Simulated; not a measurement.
# Pt4, a composed functional: a self-consistent calculation at fixed positions

Program: an electronic-structure code (development build), plane waves with its own PAW datasets. The cell is a known structure type with other elements put in, at an estimated volume. It was generated, and needn't be a real material.

## Input

Lengths are in Å, energies in eV and positions fractional. Keys for the starting density, mixing and convergence are left out.

```yaml
crystal:
  lattice:
    - [4.202536, 0.0, 0.0]
    - [0.0, 4.202536, 0.0]
    - [0.0, 0.0, 2.907534]
  atoms:
    - { symbol: Pt, position: [0.0, 0.0, 0.0] }
    - { symbol: Pt, position: [0.5, 0.5, 0.0] }
    - { symbol: Pt, position: [0.0, 0.5, 0.625] }
    - { symbol: Pt, position: [0.5, 0.0, 0.375] }
kpoints:
  mp_grid: { grid: [3, 3, 4], shift: [0, 0, 0] }
magnetization:
  spin_polarized: false
scf:
  occupations: { method: fermi_dirac }
hamiltonian:
  pseudopotentials: { kind: paw }
  xc: { exchange: pbe, correlation: pbe, exx: { coeff: 0.051 } }
basis:
  ecutwfc: 420
```

## Result

The hybrid ran on the mesh above. Its free energy and density were then corrected to a 4×4×6 mesh, by adding the change that a PBE run showed between the two meshes.

- Free energy: -50086.0389 eV per cell, -12521.5097 eV per atom (its zero depends on the PAW datasets)
- Valence electrons: 72
- k-points at the start of the run: 9
- Spin: not polarised

Electrons near each atom are the smooth valence density's integral over a sphere (radii in Å: Pt 1.40). The spheres may overlap, only waves up to 11 Å⁻¹ are summed, and the values aren't ionic charges.

| Atom | Electrons |
|---|---|
| Pt 1 | 17.87 |
| Pt 2 | 17.87 |
| Pt 3 | 17.85 |
| Pt 4 | 17.85 |

Long-wave Fourier components of the smooth valence density, as its integral over the cell times exp(-iG·r), in electrons:

| h k l | d, Å | Re | Im |
|---|---|---|---|
| 0 0 1 | 2.908 | 6.21 | 0.00 |
| 0 1 1 | 2.391 | 0.00 | -11.9 |
| 0 1 -1 | 2.391 | 0.00 | 11.9 |
| 1 0 1 | 2.391 | 0.00 | 11.9 |
| 1 0 -1 | 2.391 | 0.00 | -11.9 |
| 0 2 0 | 2.101 | 27.8 | 0.00 |
| 2 0 0 | 2.101 | 27.8 | 0.00 |
| 1 1 1 | 2.078 | 23.3 | 0.00 |
| 1 1 -1 | 2.078 | 23.3 | 0.00 |
| 1 -1 1 | 2.078 | 23.3 | 0.00 |
| 1 -1 -1 | 2.078 | 23.3 | 0.00 |
| 0 2 1 | 1.703 | 2.70 | 0.00 |
| 0 2 -1 | 1.703 | 2.70 | 0.00 |
| 2 0 1 | 1.703 | 2.70 | 0.00 |

This state isn't known to be the ground state.
